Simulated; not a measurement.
# Bi2B6Ge3, a composed functional: a self-consistent calculation at fixed positions

Program: an electronic-structure code (development build), plane waves with its own PAW datasets. The cell is a slab in vacuum. It was generated, and needn't be a real material.

## Input

Lengths are in Å, energies in eV and positions fractional. Keys for the starting density, mixing and convergence are left out.

```yaml
crystal:
  lattice:
    - [3.247937, 0.0, 0.0]
    - [-0.617625, -16.141364, 0.0]
    - [0.0, 0.0, 12.256876]
  atoms:
    - { symbol: Bi, position: [0.962863, 0.994849, 0.009964] }
    - { symbol: B, position: [0.980106, 0.262851, 0.039276] }
    - { symbol: B, position: [0.979425, 0.096305, 0.178473] }
    - { symbol: B, position: [0.432048, 0.886374, 0.057009] }
    - { symbol: Bi, position: [0.972741, 0.818992, 0.130061] }
    - { symbol: B, position: [0.526079, 0.718076, 0.187417] }
    - { symbol: B, position: [0.53088, 0.427576, 0.14305] }
    - { symbol: Ge, position: [0.403015, 0.159394, 0.077482] }
    - { symbol: Ge, position: [0.422821, 0.356029, 0.020455] }
    - { symbol: B, position: [0.009216, 0.56783, 0.088819] }
    - { symbol: Ge, position: [0.530482, 0.641125, 0.035372] }
kpoints:
  mp_grid: { grid: [6, 2, 1], shift: [0.5, 0.5, 0.0] }
magnetization:
  spin_polarized: false
scf:
  occupations: { method: fermi_dirac }
  lower_state_search: "off"
hamiltonian:
  pseudopotentials: { kind: paw }
  xc: { exchange: rpw86, correlation: pbe }
basis:
  ecutwfc: 420
```

## Result

- Free energy: -38873.0662 eV per cell, -3533.9151 eV per atom (its zero depends on the PAW datasets)
- Energy extrapolated to zero smearing: -38872.9448 eV per cell
- Valence electrons: 90
- k-points at the start of the run: 6
- Spin: not polarised

Electrons near each atom are the smooth valence density's integral over a sphere (radii in Å: Bi 1.40, B 1.15, Ge 1.40). The spheres may overlap, only waves up to 11 Å⁻¹ are summed, and the values aren't ionic charges.

| Atom | Electrons |
|---|---|
| Bi 1 | 12.87 |
| B 2 | 2.51 |
| B 3 | 2.29 |
| B 4 | 2.95 |
| Bi 5 | 13.23 |
| B 6 | 2.43 |
| B 7 | 2.27 |
| Ge 8 | 12.94 |
| Ge 9 | 13.13 |
| B 10 | 2.34 |
| Ge 11 | 13.04 |

Long-wave Fourier components of the smooth valence density, as its integral over the cell times exp(-iG·r), in electrons:

| h k l | d, Å | Re | Im |
|---|---|---|---|
| 0 1 0 | 16.141 | 9.39 | 2.08 |
| 0 0 1 | 12.257 | 74.6 | -33.1 |
| 0 1 1 | 9.761 | 12.3 | -6.07 |
| 0 1 -1 | 9.761 | 1.07 | 2.96 |
| 0 2 0 | 8.071 | -6.88 | -1.27 |
| 0 2 1 | 6.741 | -4.25 | 6.86 |
| 0 2 -1 | 6.741 | -2.40 | -9.98 |
| 0 0 2 | 6.128 | 43.3 | -43.9 |
| 0 1 2 | 5.729 | 5.53 | -13.1 |
| 0 1 -2 | 5.729 | -3.57 | -2.73 |
| 0 3 0 | 5.380 | 9.07 | -2.99 |
| 0 3 1 | 4.927 | 7.88 | 10.2 |
| 0 3 -1 | 4.927 | 18.5 | -8.52 |
| 0 2 2 | 4.881 | 1.08 | 8.40 |

This state isn't known to be the ground state.
